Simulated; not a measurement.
# IrB2, PBE: a self-consistent calculation at fixed positions

Program: an electronic-structure code (development build), plane waves with its own PAW datasets. The cell is a known structure type with other elements put in, then strained and with its atoms displaced. It was generated, and needn't be a real material.

## Input

Lengths are in Å, energies in eV and positions fractional. Keys for the starting density, mixing and convergence are left out.

```yaml
crystal:
  lattice:
    - [3.080334, 0.032618, 0.036136]
    - [-1.511919, 2.531043, -1.0e-06]
    - [0.041267, 0.023825, 3.501116]
  atoms:
    - { symbol: Ir, position: [0.976156, 0.996962, 0.064239] }
    - { symbol: B, position: [0.318408, 0.666268, 0.489081] }
    - { symbol: B, position: [0.689713, 0.346609, 0.472927] }
kpoints:
  mp_grid: { grid: [7, 7, 5], shift: [0.5, 0.5, 0.0] }
magnetization:
  spin_polarized: false
scf:
  occupations: { method: fermi_dirac }
  lower_state_search: "off"
hamiltonian:
  pseudopotentials: { kind: paw }
  xc: pbe
basis:
  ecutwfc: 420
```

## Result

- Free energy: -12245.3877 eV per cell, -4081.7959 eV per atom (its zero depends on the PAW datasets)
- Energy extrapolated to zero smearing: -12245.3593 eV per cell
- Valence electrons: 23
- k-points at the start of the run: 123
- Spin: not polarised

Electrons near each atom are the smooth valence density's integral over a sphere (radii in Å: Ir 1.40, B 1.15). The spheres may overlap, only waves up to 11 Å⁻¹ are summed, and the values aren't ionic charges.

| Atom | Electrons |
|---|---|
| Ir 1 | 16.24 |
| B 2 | 3.41 |
| B 3 | 3.48 |

Long-wave Fourier components of the smooth valence density, as its integral over the cell times exp(-iG·r), in electrons:

| h k l | d, Å | Re | Im |
|---|---|---|---|
| 0 0 1 | 3.500 | 7.04 | -4.91 |
| 1 0 0 | 2.660 | 7.78 | 1.36 |
| 1 -1 0 | 2.610 | 7.21 | 1.10 |
| 0 1 0 | 2.547 | 7.19 | 0.20 |
| 1 0 1 | 2.146 | 6.78 | -1.59 |
| 1 -1 1 | 2.106 | 6.68 | -1.61 |
| 1 0 -1 | 2.091 | 5.60 | 3.22 |
| 1 -1 -1 | 2.080 | 5.99 | 3.08 |
| 0 1 1 | 2.073 | 6.20 | -2.25 |
| 0 1 -1 | 2.046 | 6.04 | 2.36 |
| 0 0 2 | 1.750 | 3.59 | -3.04 |
| 2 -1 0 | 1.540 | 3.09 | 0.85 |
| 1 1 0 | 1.500 | 2.86 | 0.48 |
| 1 0 2 | 1.481 | 2.11 | -1.76 |

This state isn't known to be the ground state.
